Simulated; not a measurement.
# Ce2O6V2, r2SCAN: a self-consistent calculation at fixed positions

Program: an electronic-structure code (development build), plane waves with its own PAW datasets. The cell is a slab in vacuum. It was generated, and needn't be a real material.

## Input

Lengths are in Å, energies in eV and positions fractional. Keys for the starting density, mixing and convergence are left out.

```yaml
crystal:
  lattice:
    - [3.87612, 0.0, 0.0]
    - [0.061393, -3.911883, 0.0]
    - [0.0, 0.0, 18.685496]
  atoms:
    - { symbol: Ce, position: [0.003802, 0.028184, 0.153696] }
    - { symbol: Ce, position: [0.958933, 0.018608, 0.35694] }
    - { symbol: O, position: [0.535056, 0.50152, 0.149829] }
    - { symbol: O, position: [0.482364, 0.510326, 0.36895] }
    - { symbol: O, position: [0.472631, 0.023503, 0.052497] }
    - { symbol: O, position: [0.514528, 0.028865, 0.258666] }
    - { symbol: O, position: [0.040549, 0.504171, 0.057523] }
    - { symbol: O, position: [0.002176, 0.505662, 0.253756] }
    - { symbol: V, position: [0.476437, 0.464793, 0.051429] }
    - { symbol: V, position: [0.493389, 0.518794, 0.252303] }
kpoints:
  mp_grid: { grid: [5, 5, 1], shift: [0.5, 0.5, 0.0] }
magnetization:
  spin_polarized: false
scf:
  occupations: { method: fermi_dirac }
  lower_state_search: standard
hamiltonian:
  pseudopotentials: { kind: paw }
  xc: r2scan
basis:
  ecutwfc: 500
```

## Result

- Free energy: -22435.7515 eV per cell, -2243.5752 eV per atom (its zero depends on the PAW datasets)
- Energy extrapolated to zero smearing: -22435.4139 eV per cell
- Valence electrons: 86
- k-points at the start of the run: 13
- Spin: not polarised

Electrons near each atom are the smooth valence density's integral over a sphere (radii in Å: Ce 1.40, O 0.95, V 1.40). The spheres may overlap, only waves up to 11 Å⁻¹ are summed, and the values aren't ionic charges.

| Atom | Electrons |
|---|---|
| Ce 1 | 9.23 |
| Ce 2 | 9.21 |
| O 3 | 5.80 |
| O 4 | 5.58 |
| O 5 | 5.76 |
| O 6 | 5.77 |
| O 7 | 5.79 |
| O 8 | 5.78 |
| V 9 | 13.80 |
| V 10 | 13.25 |

Long-wave Fourier components of the smooth valence density, as the integral over the cell of the density times exp(-iG·r), in electrons:

| h k l | d, Å | Re | Im |
|---|---|---|---|
| 0 0 1 | 18.686 | 21.6 | -60.7 |
| 0 0 2 | 9.343 | -13.6 | -12.9 |
| 0 0 3 | 6.229 | 12.6 | -8.00 |
| 0 0 4 | 4.671 | 3.44 | -19.0 |
| 0 1 0 | 3.912 | -16.6 | -3.86 |
| 1 0 0 | 3.876 | -16.6 | -1.55 |
| 0 1 1 | 3.829 | -10.2 | 7.62 |
| 0 1 -1 | 3.829 | -6.75 | -13.5 |
| 1 0 1 | 3.795 | -7.74 | 6.78 |
| 1 0 -1 | 3.795 | -8.59 | -13.6 |
| 0 0 5 | 3.737 | 0.29 | -17.1 |
| 0 1 2 | 3.608 | -1.37 | 3.76 |
| 0 1 -2 | 3.608 | 2.96 | -7.67 |
| 1 0 2 | 3.580 | -2.09 | 1.06 |

This state isn't known to be the ground state. Spin polarisation was switched off, and a magnetic state may lie much lower.
